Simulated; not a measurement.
# Ge2TiF5, r2SCAN: a self-consistent calculation at fixed positions

Program: an electronic-structure code (development build), plane waves with its own PAW datasets. The cell is a known structure type with other elements put in, at an estimated volume. It was generated, and needn't be a real material.

## Input

Lengths are in Å, energies in eV and positions fractional. Keys for the starting density, mixing and convergence are left out.

```yaml
crystal:
  lattice:
    - [5.39785488, 0.0, 0.0]
    - [0.0, 5.39785488, 0.0]
    - [0.0, 0.0, 3.34730352]
  atoms:
    - { symbol: Ge, position: [0.0, 0.5, 0.5] }
    - { symbol: Ge, position: [0.5, 0.0, 0.5] }
    - { symbol: Ti, position: [0.0, 0.0, 0.0], spin: 1.0 }
    - { symbol: F, position: [0.0, 0.0, 0.5] }
    - { symbol: F, position: [0.219, 0.219, 0.0] }
    - { symbol: F, position: [0.781, 0.219, 0.0] }
    - { symbol: F, position: [0.781, 0.781, 0.0] }
    - { symbol: F, position: [0.219, 0.781, 0.0] }
kpoints:
  mp_grid: { grid: [4, 4, 5], shift: [0.0, 0.0, 0.5] }
magnetization:
  spin_polarized: true
scf:
  occupations: { method: fermi_dirac }
hamiltonian:
  pseudopotentials: { kind: paw }
  xc: r2scan
basis:
  ecutwfc: 500
```

## Result

- Free energy: -15152.6256 eV per cell, -1894.0782 eV per atom (its zero depends on the PAW datasets)
- Energy extrapolated to zero smearing: -15152.5592 eV per cell
- Valence electrons: 75
- k-points at the start of the run: 18
- Spin: collinear
- Total spin moment of the cell: about -1.6 μB

Electrons near each atom are the smooth valence density's integral over a sphere (radii in Å: Ge 1.40, Ti 1.40, F 0.96). The spheres may overlap, only waves up to 11 Å⁻¹ are summed, and the values aren't ionic charges. The spin moments are the program's own, from other spheres that don't overlap.

| Atom | Electrons | Spin moment, μB |
|---|---|---|
| Ge 1 | 12.45 | -0.26 |
| Ge 2 | 12.45 | -0.26 |
| Ti 3 | 16.65 | -0.19 |
| F 4 | 7.11 | 0.00 |
| F 5 | 6.89 | -0.03 |
| F 6 | 6.89 | -0.03 |
| F 7 | 6.89 | -0.03 |
| F 8 | 6.89 | -0.03 |

Long-wave Fourier components of the smooth valence density, as its integral over the cell times exp(-iG·r), in electrons:

| h k l | d, Å | Re | Im |
|---|---|---|---|
| 0 1 0 | 5.398 | 21.2 | 0.00 |
| 1 0 0 | 5.398 | 21.2 | 0.00 |
| 1 1 0 | 3.817 | -6.16 | 0.00 |
| 1 -1 0 | 3.817 | -6.16 | 0.00 |
| 0 0 1 | 3.347 | 4.82 | 0.00 |
| 0 1 1 | 2.845 | 5.88 | 0.00 |
| 0 1 -1 | 2.845 | 5.88 | 0.00 |
| 1 0 1 | 2.845 | 5.88 | 0.00 |
| 1 0 -1 | 2.845 | 5.88 | 0.00 |
| 0 2 0 | 2.699 | 10.9 | 0.00 |
| 2 0 0 | 2.699 | 10.9 | 0.00 |
| 1 1 1 | 2.517 | 19.4 | 0.00 |
| 1 1 -1 | 2.517 | 19.4 | 0.00 |
| 1 -1 1 | 2.517 | 19.4 | 0.00 |

This state isn't known to be the ground state.
